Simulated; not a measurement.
# Ga8Ni2Ho2, PBE: a self-consistent calculation at fixed positions

Program: an electronic-structure code (development build), plane waves with its own PAW datasets. The cell matches entry 1523100 of the Crystallography Open Database, at 0.996 times its volume per atom.

## Input

Lengths are in Å, energies in eV and positions fractional. Keys for the starting density, mixing and convergence are left out.

```yaml
crystal:
  lattice:
    - [2.02351929, 7.56885082, 0.0]
    - [2.02351929, -7.56885082, 0.0]
    - [0.0, 0.0, -6.53537317]
  atoms:
    - { symbol: Ga, position: [0.5, 0.5, 0.0] }
    - { symbol: Ga, position: [0.5, 0.5, 0.5] }
    - { symbol: Ga, position: [0.316, 0.684, 0.949] }
    - { symbol: Ga, position: [0.684, 0.316, 0.449] }
    - { symbol: Ga, position: [0.684, 0.316, 0.051] }
    - { symbol: Ga, position: [0.316, 0.684, 0.551] }
    - { symbol: Ni, position: [0.774, 0.226, 0.75], spin: 2.0 }
    - { symbol: Ni, position: [0.226, 0.774, 0.25], spin: 2.0 }
    - { symbol: Ho, position: [0.119, 0.881, 0.75], spin: 4.0 }
    - { symbol: Ho, position: [0.881, 0.119, 0.25], spin: 4.0 }
    - { symbol: Ga, position: [0.927, 0.073, 0.75] }
    - { symbol: Ga, position: [0.073, 0.927, 0.25] }
kpoints:
  mp_grid: { grid: [5, 5, 3], shift: [0.5, 0.5, 0.5] }
magnetization:
  spin_polarized: true
scf:
  occupations: { method: fermi_dirac, width: 0.1262 }
hamiltonian:
  pseudopotentials: { kind: paw }
  xc: pbe
basis:
  ecutwfc: 420
```

## Result

- Free energy: -64588.5281 eV per cell, -5382.3773 eV per atom (its zero depends on the PAW datasets)
- Energy extrapolated to zero smearing: -64588.2792 eV per cell
- Valence electrons: 182
- k-points at the start of the run: 18
- Spin: collinear
- Total spin moment of the cell: about 7.1 μB

Electrons near each atom are the smooth valence density's integral over a sphere (radii in Å: Ga 1.40, Ni 1.38, Ho 1.40). The spheres may overlap, only waves up to 11 Å⁻¹ are summed, and the values aren't ionic charges. The spin moments are the program's own, from other spheres that don't overlap.

| Atom | Electrons | Spin moment, μB |
|---|---|---|
| Ga 1 | 11.94 | -0.01 |
| Ga 2 | 11.94 | -0.01 |
| Ga 3 | 12.25 | 0.00 |
| Ga 4 | 12.25 | 0.00 |
| Ga 5 | 12.25 | 0.00 |
| Ga 6 | 12.25 | 0.00 |
| Ni 7 | 18.00 | 0.00 |
| Ni 8 | 18.00 | 0.00 |
| Ho 9 | 18.98 | 3.54 |
| Ho 10 | 18.98 | 3.54 |
| Ga 11 | 12.09 | 0.00 |
| Ga 12 | 12.09 | 0.00 |

Long-wave Fourier components of the smooth valence density, as its integral over the cell times exp(-iG·r), in electrons:

| h k l | d, Å | Re | Im |
|---|---|---|---|
| 1 -1 0 | 7.569 | -23.6 | 0.00 |
| 1 -1 1 | 4.947 | -2.92 | 0.00 |
| 1 -1 -1 | 4.947 | 2.92 | 0.00 |
| 0 1 0 | 3.910 | 8.93 | 0.00 |
| 1 0 0 | 3.910 | 8.93 | 0.00 |
| 2 -2 0 | 3.784 | 5.55 | 0.00 |
| 0 1 1 | 3.355 | 6.15 | 0.00 |
| 0 1 -1 | 3.355 | -6.15 | 0.00 |
| 1 0 1 | 3.355 | -6.15 | 0.00 |
| 1 0 -1 | 3.355 | 6.15 | 0.00 |
| 2 -2 1 | 3.275 | 14.0 | 0.00 |
| 2 -2 -1 | 3.275 | -14.0 | 0.00 |
| 0 0 2 | 3.268 | -26.6 | 0.00 |
| 1 -2 0 | 3.157 | -9.17 | 0.00 |

This state isn't known to be the ground state. An open f shell has many self-consistent states, and a run often ends in a higher one.
